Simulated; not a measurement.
# Mg2Te2, PBEsol: a self-consistent calculation at fixed positions

Program: an electronic-structure code (development build), plane waves with its own PAW datasets. The cell matches entry 1538744 of the Crystallography Open Database, at 1.008 times its volume per atom.

## Input

Lengths are in Å, energies in eV and positions fractional. Keys for the starting density, mixing and convergence are left out.

```yaml
crystal:
  lattice:
    - [4.552706, 0.0, 0.0]
    - [-2.276353, 3.942764, 0.0]
    - [0.0, 0.0, 7.415697]
  atoms:
    - { symbol: Mg, position: [0.3333, 0.6667, 0.0] }
    - { symbol: Mg, position: [0.6666, 0.3333, 0.5] }
    - { symbol: Te, position: [0.3333, 0.6667, 0.37] }
    - { symbol: Te, position: [0.6666, 0.3333, 0.87] }
kpoints:
  mp_grid: { grid: [5, 5, 3], shift: [0.0, 0.0, 0.0] }
magnetization:
  spin_polarized: false
scf:
  occupations: { method: fermi_dirac }
  lower_state_search: "off"
hamiltonian:
  pseudopotentials: { kind: paw }
  xc: pbesol
basis:
  ecutwfc: 420
```

## Result

- Free energy: -17630.4163 eV per cell, -4407.6041 eV per atom (its zero depends on the PAW datasets)
- Energy extrapolated to zero smearing: -17630.4163 eV per cell
- Valence electrons: 52
- k-points at the start of the run: 18
- Spin: not polarised

Electrons near each atom are the smooth valence density's integral over a sphere (radii in Å: Mg 1.40, Te 1.40). The spheres may overlap, only waves up to 11 Å⁻¹ are summed, and the values aren't ionic charges.

| Atom | Electrons |
|---|---|
| Mg 1 | 8.90 |
| Mg 2 | 8.90 |
| Te 3 | 14.26 |
| Te 4 | 14.26 |

Long-wave Fourier components of the smooth valence density, as its integral over the cell times exp(-iG·r), in electrons:

| h k l | d, Å | Re | Im |
|---|---|---|---|
| 0 1 0 | 3.943 | -19.4 | 0.00 |
| 1 0 0 | 3.943 | -19.4 | -0.01 |
| 1 -1 0 | 3.943 | -19.4 | -0.01 |
| 0 0 2 | 3.708 | 13.9 | 22.2 |
| 0 1 1 | 3.481 | 13.4 | 0.36 |
| 0 1 -1 | 3.481 | -13.4 | 0.36 |
| 1 0 1 | 3.481 | -13.4 | -0.36 |
| 1 0 -1 | 3.481 | 13.4 | -0.35 |
| 1 -1 1 | 3.481 | 13.4 | 0.36 |
| 1 -1 -1 | 3.481 | -13.4 | 0.35 |
| 0 1 2 | 2.701 | -6.22 | -8.47 |
| 0 1 -2 | 2.701 | -6.22 | 8.47 |
| 1 0 2 | 2.701 | -6.22 | -8.47 |
| 1 0 -2 | 2.701 | -6.23 | 8.47 |

This state isn't known to be the ground state.
